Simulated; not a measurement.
# Bi8Cl, r2SCAN: a self-consistent calculation at fixed positions

Program: an electronic-structure code (development build), plane waves with its own PAW datasets. The system is an isolated atom, molecule or cluster in a periodic box.

## Input

Lengths are in Å, energies in eV and positions fractional. Keys for the starting density, mixing and convergence are left out.

```yaml
crystal:
  lattice:
    - [15.150852, 0.0, 0.0]
    - [0.0, 14.394546, 0.0]
    - [0.0, 0.0, 15.067933]
  atoms:
    - { symbol: Bi, position: [0.599348855, 0.305777194, 0.448505767] }
    - { symbol: Bi, position: [0.467787464, 0.454861222, 0.292111993] }
    - { symbol: Bi, position: [0.425607247, 0.335589626, 0.626115672] }
    - { symbol: Bi, position: [0.290513301, 0.47861785, 0.468820492] }
    - { symbol: Bi, position: [0.709486699, 0.526024529, 0.530430664] }
    - { symbol: Bi, position: [0.583110148, 0.669401323, 0.371751496] }
    - { symbol: Cl, position: [0.504165858, 0.501350699, 0.49715914] }
    - { symbol: Bi, position: [0.540426948, 0.550863425, 0.707888007] }
    - { symbol: Bi, position: [0.404766239, 0.694222806, 0.555421213] }
kpoints:
  mp_grid: { grid: [1, 1, 1], shift: [0.0, 0.0, 0.0] }
magnetization:
  spin_polarized: false
scf:
  occupations: { method: cold, width: 0.0145 }
  lower_state_search: "off"
hamiltonian:
  pseudopotentials: { kind: paw }
  xc: r2scan
total_charge: 1
basis:
  ecutwfc: 500
```

## Result

- Free energy: -100356.4038 eV per cell, -11150.7115 eV per atom (its zero depends on the PAW datasets)
- Energy extrapolated to zero smearing: -100356.4025 eV per cell
- Valence electrons: 126
- k-points at the start of the run: 1
- Spin: not polarised

Electrons near each atom are the smooth valence density's integral over a sphere (radii in Å: Bi 1.40, Cl 1.28). The spheres may overlap, only waves up to 11 Å⁻¹ are summed, and the values aren't ionic charges.

| Atom | Electrons |
|---|---|
| Bi 1 | 12.57 |
| Bi 2 | 12.57 |
| Bi 3 | 12.57 |
| Bi 4 | 12.57 |
| Bi 5 | 12.58 |
| Bi 6 | 12.57 |
| Cl 7 | 6.08 |
| Bi 8 | 12.58 |
| Bi 9 | 12.57 |

Long-wave Fourier components of the smooth valence density, as its integral over the cell times exp(-iG·r), in electrons:

| h k l | d, Å | Re | Im |
|---|---|---|---|
| 1 0 0 | 15.151 | -91.4 | 1.90 |
| 0 0 1 | 15.068 | -90.2 | 0.02 |
| 0 1 0 | 14.395 | -87.2 | 1.19 |
| 1 0 1 | 10.684 | 63.4 | -1.32 |
| 1 0 -1 | 10.684 | 56.4 | -0.91 |
| 1 1 0 | 10.436 | 57.6 | -1.67 |
| 1 -1 0 | 10.436 | 62.3 | -0.35 |
| 0 1 1 | 10.408 | 59.6 | -0.50 |
| 0 1 -1 | 10.408 | 59.9 | -0.53 |
| 1 1 1 | 8.579 | -33.2 | 0.91 |
| 1 1 -1 | 8.579 | -41.2 | 0.39 |
| 1 -1 1 | 8.579 | -29.6 | 0.06 |
| 1 -1 -1 | 8.579 | -38.2 | 0.52 |
| 2 0 0 | 7.575 | 30.6 | -2.59 |

This state isn't known to be the ground state.
